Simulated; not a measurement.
# Na3Al7Ag2, PBEsol with spin-orbit coupling: a self-consistent calculation at fixed positions

Program: an electronic-structure code (development build), plane waves with its own PAW datasets. The cell is a known structure type with other elements put in, at an estimated volume. It was generated, and needn't be a real material.

## Input

Lengths are in Å, energies in eV and positions fractional. Keys for the starting density, mixing and convergence are left out.

```yaml
crystal:
  lattice:
    - [2.708233, 4.69079, 0.0]
    - [-2.708233, 4.69079, 0.0]
    - [0.0, -3.127193, 8.615142]
  atoms:
    - { symbol: Na, position: [0.1429, 0.1429, 0.4287] }
    - { symbol: Na, position: [0.8571, 0.8571, 0.5713] }
    - { symbol: Al, position: [0.581, 0.581, 0.254] }
    - { symbol: Al, position: [0.092, 0.581, 0.254] }
    - { symbol: Al, position: [0.581, 0.092, 0.254] }
    - { symbol: Al, position: [0.908, 0.419, 0.746] }
    - { symbol: Al, position: [0.419, 0.419, 0.746] }
    - { symbol: Al, position: [0.419, 0.908, 0.746] }
    - { symbol: Al, position: [0.5, 0.5, 0.5] }
    - { symbol: Na, position: [0.0, 0.0, 0.0] }
    - { symbol: Ag, position: [0.3356, 0.3356, 0.0068] }
    - { symbol: Ag, position: [0.6644, 0.6644, 0.9932] }
kpoints:
  mp_grid: { grid: [4, 4, 2], shift: [0.5, 0.5, 0.0] }
magnetization:
  noncollinear: true
  spin_orbit: true
scf:
  occupations: { method: fermi_dirac, width: 0.1477 }
hamiltonian:
  pseudopotentials: { kind: paw_fr }
  xc: pbesol
basis:
  ecutwfc: 420
```

## Result

- Free energy: -23148.2392 eV per cell, -1929.0199 eV per atom (its zero depends on the PAW datasets)
- Energy extrapolated to zero smearing: -23148.0907 eV per cell
- Valence electrons: 86
- k-points at the start of the run: 12
- Spin: spinor wavefunctions, with every site's spin moment under 0.01 μB

Electrons near each atom are the smooth valence density's integral over a sphere (radii in Å: Na 1.40, Al 1.40, Ag 1.40). The spheres may overlap, only waves up to 11 Å⁻¹ are summed, and the values aren't ionic charges.

| Atom | Electrons |
|---|---|
| Na 1 | 8.43 |
| Na 2 | 8.43 |
| Al 3 | 2.20 |
| Al 4 | 2.20 |
| Al 5 | 2.20 |
| Al 6 | 2.20 |
| Al 7 | 2.20 |
| Al 8 | 2.20 |
| Al 9 | 2.27 |
| Na 10 | 8.31 |
| Ag 11 | 18.24 |
| Ag 12 | 18.24 |

Long-wave Fourier components of the smooth valence density, as its integral over the cell times exp(-iG·r), in electrons:

| h k l | d, Å | Re | Im |
|---|---|---|---|
| 0 0 1 | 8.615 | 26.2 | 0.00 |
| 1 1 -1 | 4.615 | -3.21 | 0.00 |
| 0 1 0 | 4.615 | -3.23 | 0.00 |
| 1 0 0 | 4.615 | -3.23 | 0.00 |
| 1 1 0 | 4.409 | -10.2 | 0.00 |
| 0 1 -1 | 4.409 | -10.2 | 0.00 |
| 1 0 -1 | 4.409 | -10.2 | 0.00 |
| 0 0 2 | 4.308 | 40.8 | 0.00 |
| 1 1 -2 | 3.796 | -19.8 | 0.00 |
| 0 1 1 | 3.796 | -19.8 | 0.00 |
| 1 0 1 | 3.796 | -19.8 | 0.00 |
| 0 1 -2 | 3.474 | -7.44 | 0.00 |
| 1 1 1 | 3.474 | -7.46 | 0.00 |
| 1 0 -2 | 3.474 | -7.44 | 0.00 |

This state isn't known to be the ground state.
